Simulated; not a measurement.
# Au2InNd, r2SCAN: a self-consistent calculation at fixed positions

Program: an electronic-structure code (development build), plane waves with its own PAW datasets. The cell is disordered. It was generated, and needn't be a real material.

## Input

Lengths are in Å, energies in eV and positions fractional. Keys for the starting density, mixing and convergence are left out.

```yaml
crystal:
  lattice:
    - [4.734902, -0.286162, 0.215791]
    - [-0.295471, 3.783092, 0.758457]
    - [0.735308, -0.310573, 5.409273]
  atoms:
    - { symbol: Au, position: [0.3663, 0.259457, 0.787088] }
    - { symbol: Au, position: [0.055816, 0.499364, 0.168824] }
    - { symbol: In, position: [0.819636, 0.765439, 0.791709] }
    - { symbol: Nd, position: [0.552709, 0.907898, 0.325116] }
kpoints:
  mp_grid: { grid: [4, 5, 4], shift: [0.0, 0.5, 0.0] }
magnetization:
  spin_polarized: false
scf:
  occupations: { method: gaussian, width: 0.0521 }
  lower_state_search: standard
hamiltonian:
  pseudopotentials: { kind: paw }
  xc: r2scan
basis:
  ecutwfc: 500
```

## Result

- Free energy: -39282.5261 eV per cell, -9820.6315 eV per atom (its zero depends on the PAW datasets)
- Energy extrapolated to zero smearing: -39282.5113 eV per cell
- Valence electrons: 65
- k-points at the start of the run: 42
- Spin: not polarised

Electrons near each atom are the smooth valence density's integral over a sphere (radii in Å: Au 1.40, In 1.40, Nd 1.40). The spheres may overlap, only waves up to 11 Å⁻¹ are summed, and the values aren't ionic charges.

| Atom | Electrons |
|---|---|
| Au 1 | 17.91 |
| Au 2 | 17.95 |
| In 3 | 11.52 |
| Nd 4 | 11.53 |

Long-wave Fourier components of the smooth valence density, as the integral over the cell of the density times exp(-iG·r), in electrons:

| h k l | d, Å | Re | Im |
|---|---|---|---|
| 0 0 1 | 5.311 | 9.51 | 2.53 |
| 1 0 0 | 4.614 | -0.73 | -4.39 |
| 1 0 1 | 3.894 | 9.44 | -13.8 |
| 0 1 0 | 3.792 | -6.89 | -0.41 |
| 0 1 1 | 3.341 | -0.93 | 3.11 |
| 1 0 -1 | 3.180 | 7.27 | 5.73 |
| 1 -1 0 | 3.179 | 1.34 | -0.54 |
| 0 1 -1 | 2.882 | -14.9 | -7.55 |
| 1 -1 1 | 2.739 | 16.4 | 24.0 |
| 1 1 0 | 2.731 | -29.2 | 13.3 |
| 1 -1 -1 | 2.716 | -15.6 | -28.6 |
| 1 1 1 | 2.696 | -14.4 | 5.72 |
| 0 0 2 | 2.656 | -23.7 | 3.58 |
| 1 0 2 | 2.533 | -2.20 | -11.0 |

This state isn't known to be the ground state. Spin polarisation was switched off, and a magnetic state may lie much lower.
